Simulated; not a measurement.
# Ir2Ti2O6, a composed functional: a self-consistent calculation at fixed positions

Program: an electronic-structure code (development build), plane waves with its own PAW datasets. The cell is a known structure type with other elements put in, at an estimated volume. It was generated, and needn't be a real material.

## Input

Lengths are in Å, energies in eV and positions fractional. Keys for the starting density, mixing and convergence are left out.

```yaml
crystal:
  lattice:
    - [2.559049, 4.432396, 0.0]
    - [-2.559049, 4.432396, 0.0]
    - [0.0, -2.954931, 4.67604]
  atoms:
    - { symbol: Ir, position: [0.3506, 0.3506, 0.0518] }
    - { symbol: Ir, position: [0.6494, 0.6494, 0.9482] }
    - { symbol: Ti, position: [0.1445, 0.1445, 0.4335] }
    - { symbol: Ti, position: [0.8555, 0.8555, 0.5665] }
    - { symbol: O, position: [0.5606, 0.9482, 0.7365] }
    - { symbol: O, position: [0.2277, 0.5606, 0.7365] }
    - { symbol: O, position: [0.9482, 0.2277, 0.7365] }
    - { symbol: O, position: [0.4394, 0.0518, 0.2635] }
    - { symbol: O, position: [0.7723, 0.4394, 0.2635] }
    - { symbol: O, position: [0.0518, 0.7723, 0.2635] }
kpoints:
  mp_grid: { grid: [4, 4, 4], shift: [0.0, 0.0, 0.0] }
magnetization:
  spin_polarized: false
scf:
  occupations: { method: fermi_dirac }
  lower_state_search: "off"
hamiltonian:
  pseudopotentials: { kind: paw }
  xc: { exchange: r2scan, correlation: pbe }
basis:
  ecutwfc: 500
```

## Result

- Free energy: -32316.1165 eV per cell, -3231.6117 eV per atom (its zero depends on the PAW datasets)
- Energy extrapolated to zero smearing: -32316.0273 eV per cell
- Valence electrons: 94
- k-points at the start of the run: 14
- Spin: not polarised

Electrons near each atom are the smooth valence density's integral over a sphere (radii in Å: Ir 1.40, Ti 1.40, O 0.95). The spheres may overlap, only waves up to 11 Å⁻¹ are summed, and the values aren't ionic charges.

| Atom | Electrons |
|---|---|
| Ir 1 | 16.07 |
| Ir 2 | 16.07 |
| Ti 3 | 11.93 |
| Ti 4 | 11.93 |
| O 5 | 5.81 |
| O 6 | 5.81 |
| O 7 | 5.81 |
| O 8 | 5.81 |
| O 9 | 5.81 |
| O 10 | 5.81 |

Long-wave Fourier components of the smooth valence density, as its integral over the cell times exp(-iG·r), in electrons:

| h k l | d, Å | Re | Im |
|---|---|---|---|
| 0 0 1 | 4.676 | 5.42 | 0.00 |
| 1 1 -1 | 4.226 | -2.38 | 0.00 |
| 0 1 0 | 4.226 | -2.38 | 0.00 |
| 1 0 0 | 4.226 | -2.38 | 0.00 |
| 1 1 0 | 3.747 | -14.3 | 0.00 |
| 0 1 -1 | 3.747 | -14.3 | 0.00 |
| 1 0 -1 | 3.747 | -14.3 | 0.00 |
| 0 1 1 | 2.750 | -24.3 | 0.00 |
| 1 0 1 | 2.750 | -24.3 | 0.00 |
| 1 1 -2 | 2.750 | -24.3 | 0.00 |
| 2 1 -1 | 2.559 | 17.8 | 0.00 |
| 1 2 -1 | 2.559 | 17.8 | 0.00 |
| 1 -1 0 | 2.559 | 17.8 | 0.00 |
| 1 1 1 | 2.371 | -2.57 | 0.00 |

This state isn't known to be the ground state.
